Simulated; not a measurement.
# VAs, HSE06: a self-consistent calculation at fixed positions

Program: an electronic-structure code (development build), plane waves with its own PAW datasets. The cell is a known structure type with other elements put in, at an estimated volume. It was generated, and needn't be a real material.

## Input

Lengths are in Å, energies in eV and positions fractional. Keys for the starting density, mixing and convergence are left out.

```yaml
crystal:
  lattice:
    - [0.0, 2.597349, 2.597349]
    - [2.597349, 0.0, 2.597349]
    - [2.597349, 2.597349, 0.0]
  atoms:
    - { symbol: V, position: [0.0, 0.0, 0.0] }
    - { symbol: As, position: [0.5, 0.5, 0.5] }
kpoints:
  mp_grid: { grid: [4, 4, 4], shift: [0, 0, 0] }
magnetization:
  spin_polarized: false
scf:
  occupations: { method: cold, width: 0.1262 }
hamiltonian:
  pseudopotentials: { kind: paw }
  xc: hse06
basis:
  ecutwfc: 420
```

## Result

The hybrid ran on the mesh above. Its free energy and density were then corrected to a 6×6×6 mesh, by adding the change that a PBE run showed between the two meshes.

- Free energy: -7768.0562 eV per cell, -3884.0281 eV per atom (its zero depends on the PAW datasets)
- Valence electrons: 28
- k-points at the start of the run: 8
- Spin: not polarised

Electrons near each atom are the smooth valence density's integral over a sphere (radii in Å: V 1.40, As 1.40). The spheres may overlap, only waves up to 11 Å⁻¹ are summed, and the values aren't ionic charges.

| Atom | Electrons |
|---|---|
| V 1 | 12.04 |
| As 2 | 14.25 |

Long-wave Fourier components of the smooth valence density, as the integral over the cell of the density times exp(-iG·r), in electrons:

| h k l | d, Å | Re | Im |
|---|---|---|---|
| 0 1 0 | 2.999 | -1.80 | 0.00 |
| 1 0 0 | 2.999 | -1.80 | 0.00 |
| 1 1 1 | 2.999 | -1.80 | 0.00 |
| 0 0 1 | 2.999 | -1.80 | 0.00 |
| 0 1 1 | 2.597 | 16.4 | 0.00 |
| 1 0 1 | 2.597 | 16.4 | 0.00 |
| 1 1 0 | 2.597 | 16.4 | 0.00 |
| 1 -1 0 | 1.837 | 11.6 | 0.00 |
| 1 2 1 | 1.837 | 11.6 | 0.00 |
| 2 1 1 | 1.837 | 11.6 | 0.00 |
| 0 1 -1 | 1.837 | 11.6 | 0.00 |
| 1 0 -1 | 1.837 | 11.6 | 0.00 |
| 1 1 2 | 1.837 | 11.6 | 0.00 |
| 0 2 1 | 1.566 | -1.30 | 0.00 |

This state isn't known to be the ground state.
